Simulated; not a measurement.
# Ag2La2Ge4, a composed functional: a self-consistent calculation at fixed positions

Program: an electronic-structure code (development build), plane waves with its own PAW datasets. The cell is a known structure type with other elements put in, at an estimated volume, with no exact symmetry. It was generated, and needn't be a real material.

## Input

Lengths are in Å, energies in eV and positions fractional. Keys for the starting density, mixing and convergence are left out.

```yaml
crystal:
  lattice:
    - [4.09389703, 0.00471953, -0.00949718]
    - [0.00471953, 4.10310657, -0.01747096]
    - [-0.02350141, -0.04323442, 10.06357435]
  atoms:
    - { symbol: Ag, position: [0.734691, 0.229697, 0.007552] }
    - { symbol: Ag, position: [0.1916, 0.774339, 0.967804] }
    - { symbol: La, position: [0.279587, 0.194184, 0.760732] }
    - { symbol: La, position: [0.728753, 0.78672, 0.22055] }
    - { symbol: Ge, position: [0.28735, 0.185037, 0.322091] }
    - { symbol: Ge, position: [0.728168, 0.745039, 0.686956] }
    - { symbol: Ge, position: [0.76112, 0.229214, 0.502741] }
    - { symbol: Ge, position: [0.226681, 0.796724, 0.472795] }
kpoints:
  mp_grid: { grid: [5, 5, 2], shift: [0.0, 0.0, 0.5] }
magnetization:
  spin_polarized: false
scf:
  occupations: { method: fermi_dirac, width: 0.0246 }
  lower_state_search: "off"
hamiltonian:
  pseudopotentials: { kind: paw }
  xc: { exchange: { pbe: 0.86, rpw86: 0.14 }, correlation: pbe }
basis:
  ecutwfc: 420
```

## Result

- Free energy: -44906.4545 eV per cell, -5613.3068 eV per atom (its zero depends on the PAW datasets)
- Energy extrapolated to zero smearing: -44906.4500 eV per cell
- Valence electrons: 116
- k-points at the start of the run: 25
- Spin: not polarised

Electrons near each atom are the smooth valence density's integral over a sphere (radii in Å: Ag 1.40, La 1.40, Ge 1.40). The spheres may overlap, only waves up to 11 Å⁻¹ are summed, and the values aren't ionic charges.

| Atom | Electrons |
|---|---|
| Ag 1 | 18.18 |
| Ag 2 | 18.16 |
| La 3 | 8.42 |
| La 4 | 8.41 |
| Ge 5 | 13.26 |
| Ge 6 | 12.98 |
| Ge 7 | 12.92 |
| Ge 8 | 13.11 |

Long-wave Fourier components of the smooth valence density, as its integral over the cell times exp(-iG·r), in electrons:

| h k l | d, Å | Re | Im |
|---|---|---|---|
| 0 0 1 | 10.063 | 0.89 | 1.22 |
| 0 0 2 | 5.032 | 24.3 | 7.69 |
| 0 1 0 | 4.103 | 16.7 | 0.70 |
| 1 0 0 | 4.094 | 0.22 | 1.23 |
| 0 1 -1 | 3.811 | 8.19 | 4.69 |
| 1 0 -1 | 3.798 | 9.96 | 0.59 |
| 0 1 1 | 3.788 | -12.0 | -2.73 |
| 1 0 1 | 3.786 | -4.25 | 3.51 |
| 0 0 3 | 3.354 | 21.7 | -1.02 |
| 0 1 -2 | 3.193 | -3.67 | -7.92 |
| 1 0 -2 | 3.183 | -17.6 | -0.06 |
| 1 0 2 | 3.168 | 35.4 | 3.33 |
| 0 1 2 | 3.167 | 9.20 | 1.59 |
| 1 1 0 | 2.901 | 16.7 | 1.03 |

This state isn't known to be the ground state.
